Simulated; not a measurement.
# O6Sr2CuTe, PBE: a self-consistent calculation at fixed positions

Program: an electronic-structure code (development build), plane waves with its own PAW datasets. The cell is strained, with displaced atoms. It was generated, and needn't be a real material.

## Input

Lengths are in Å, energies in eV and positions fractional. Keys for the starting density, mixing and convergence are left out.

```yaml
crystal:
  lattice:
    - [-0.012456, 5.71015, 0.007333]
    - [5.494331, -0.012456, -0.114452]
    - [2.830151, 2.843131, -4.232267]
  atoms:
    - { symbol: O, position: [0.192586, 0.296793, 0.001922] }
    - { symbol: O, position: [0.294855, 0.79792, 0.001505] }
    - { symbol: O, position: [0.78161, 0.68953, 0.011963] }
    - { symbol: O, position: [0.670168, 0.180774, 0.994925] }
    - { symbol: O, position: [0.277835, 0.269816, 0.474197] }
    - { symbol: O, position: [0.689456, 0.729546, 0.571399] }
    - { symbol: Sr, position: [0.742279, 0.228289, 0.522318] }
    - { symbol: Sr, position: [0.259993, 0.767456, 0.477822] }
    - { symbol: Cu, position: [0.984688, 0.948576, 0.029622] }
    - { symbol: Te, position: [0.511015, 0.510833, 0.990921] }
kpoints:
  mp_grid: { grid: [4, 4, 4], shift: [0.5, 0.0, 0.5] }
magnetization:
  spin_polarized: false
scf:
  occupations: { method: fermi_dirac }
  lower_state_search: "off"
hamiltonian:
  pseudopotentials: { kind: paw }
  xc: pbe
basis:
  ecutwfc: 420
```

## Result

- Free energy: -24099.6734 eV per cell, -2409.9673 eV per atom (its zero depends on the PAW datasets)
- Energy extrapolated to zero smearing: -24099.6096 eV per cell
- Valence electrons: 91
- k-points at the start of the run: 32
- Spin: not polarised

Electrons near each atom are the smooth valence density's integral over a sphere (radii in Å: O 0.95, Sr 1.40, Cu 1.40, Te 1.40). The spheres may overlap, only waves up to 11 Å⁻¹ are summed, and the values aren't ionic charges.

| Atom | Electrons |
|---|---|
| O 1 | 5.61 |
| O 2 | 5.71 |
| O 3 | 5.76 |
| O 4 | 5.68 |
| O 5 | 5.63 |
| O 6 | 5.85 |
| Sr 7 | 8.08 |
| Sr 8 | 8.06 |
| Cu 9 | 18.72 |
| Te 10 | 15.24 |

Long-wave Fourier components of the smooth valence density, as its integral over the cell times exp(-iG·r), in electrons:

| h k l | d, Å | Re | Im |
|---|---|---|---|
| 1 0 0 | 4.719 | -0.41 | 1.84 |
| 1 0 1 | 4.708 | 2.01 | -1.73 |
| 0 1 1 | 4.679 | 3.54 | 3.00 |
| 0 1 0 | 4.502 | 4.40 | 6.06 |
| 0 0 1 | 4.176 | 25.8 | -1.26 |
| 1 -1 0 | 3.966 | 22.7 | -2.43 |
| 1 1 1 | 3.949 | 21.5 | 2.87 |
| 1 -1 -1 | 2.923 | 22.9 | -2.90 |
| 1 1 2 | 2.911 | 20.6 | 2.98 |
| 2 0 1 | 2.855 | 27.1 | -2.46 |
| 1 -1 1 | 2.831 | 19.6 | -5.52 |
| 1 1 0 | 2.829 | 19.6 | 3.80 |
| 0 2 1 | 2.745 | 24.7 | 3.35 |
| 0 1 2 | 2.526 | 8.85 | -1.66 |

This state isn't known to be the ground state.
